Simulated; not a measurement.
# Ce2Pt6, PBE +U: a self-consistent calculation at fixed positions

Program: an electronic-structure code (development build), plane waves with its own PAW datasets. The cell matches entry 2310309 of the Crystallography Open Database, at 0.985 times its volume per atom.

## Input

Lengths are in Å, energies in eV and positions fractional. Keys for the starting density, mixing and convergence are left out.

```yaml
crystal:
  lattice:
    - [4.1415347, 0.0, 4.1415347]
    - [0.0, 4.1415347, 0.0]
    - [4.1415347, 0.0, -4.1415347]
  atoms:
    - { symbol: Ce, position: [0.0, 0.0, 0.0], spin: 3.0 }
    - { symbol: Ce, position: [0.5, 0.0, 0.5], spin: 3.0 }
    - { symbol: Pt, position: [0.25, 0.5, 0.75] }
    - { symbol: Pt, position: [0.75, 0.5, 0.25] }
    - { symbol: Pt, position: [0.0, 0.0, 0.5] }
    - { symbol: Pt, position: [0.5, 0.0, 0.0] }
    - { symbol: Pt, position: [0.25, 0.5, 0.25] }
    - { symbol: Pt, position: [0.75, 0.5, 0.75] }
kpoints:
  mp_grid: { grid: [3, 4, 3], shift: [0.0, 0.0, 0.0] }
magnetization:
  spin_polarized: true
scf:
  occupations: { method: fermi_dirac }
hamiltonian:
  pseudopotentials: { kind: paw }
  xc: pbe
  hubbard:
    projectors: all-electron-ortho-atomic
    sites: [{ species: Ce, l: f, u_eff: 6.89 }]
basis:
  ecutwfc: 420
```

## Result

- Free energy: -88293.5345 eV per cell, -11036.6918 eV per atom (its zero depends on the PAW datasets)
- Energy extrapolated to zero smearing: -88293.4675 eV per cell
- Valence electrons: 132
- k-points at the start of the run: 19 (the crystal's symmetry wasn't imposed)
- Spin: collinear
- Total spin moment of the cell: about 2.1 μB

Electrons near each atom are the smooth valence density's integral over a sphere (radii in Å: Ce 1.40, Pt 1.40). The spheres may overlap, only waves up to 11 Å⁻¹ are summed, and the values aren't ionic charges. The spin moments are the program's own, from other spheres that don't overlap.

| Atom | Electrons | Spin moment, μB |
|---|---|---|
| Ce 1 | 9.61 | 0.97 |
| Ce 2 | 9.61 | 0.97 |
| Pt 3 | 17.02 | 0.00 |
| Pt 4 | 17.02 | 0.00 |
| Pt 5 | 17.02 | 0.00 |
| Pt 6 | 17.02 | 0.00 |
| Pt 7 | 17.02 | 0.00 |
| Pt 8 | 17.02 | 0.00 |

Long-wave Fourier components of the smooth valence density, as its integral over the cell times exp(-iG·r), in electrons:

| h k l | d, Å | Re | Im |
|---|---|---|---|
| 0 1 0 | 4.141 | -13.2 | 0.00 |
| 1 0 1 | 4.141 | -13.2 | 0.00 |
| 1 0 -1 | 4.141 | -13.2 | 0.00 |
| 0 0 2 | 2.929 | -12.4 | 0.00 |
| 1 1 1 | 2.929 | -12.4 | 0.00 |
| 1 1 -1 | 2.929 | -12.4 | 0.00 |
| 1 -1 1 | 2.929 | -12.4 | 0.00 |
| 1 -1 -1 | 2.929 | -12.4 | 0.00 |
| 2 0 0 | 2.929 | -12.4 | 0.00 |
| 0 1 2 | 2.391 | 56.0 | 0.00 |
| 0 1 -2 | 2.391 | 56.0 | 0.00 |
| 2 1 0 | 2.391 | 56.0 | 0.00 |
| 2 -1 0 | 2.391 | 56.0 | 0.00 |
| 0 2 0 | 2.071 | 44.1 | 0.00 |

This state isn't known to be the ground state. An open f shell has many self-consistent states, and a run often ends in a higher one.
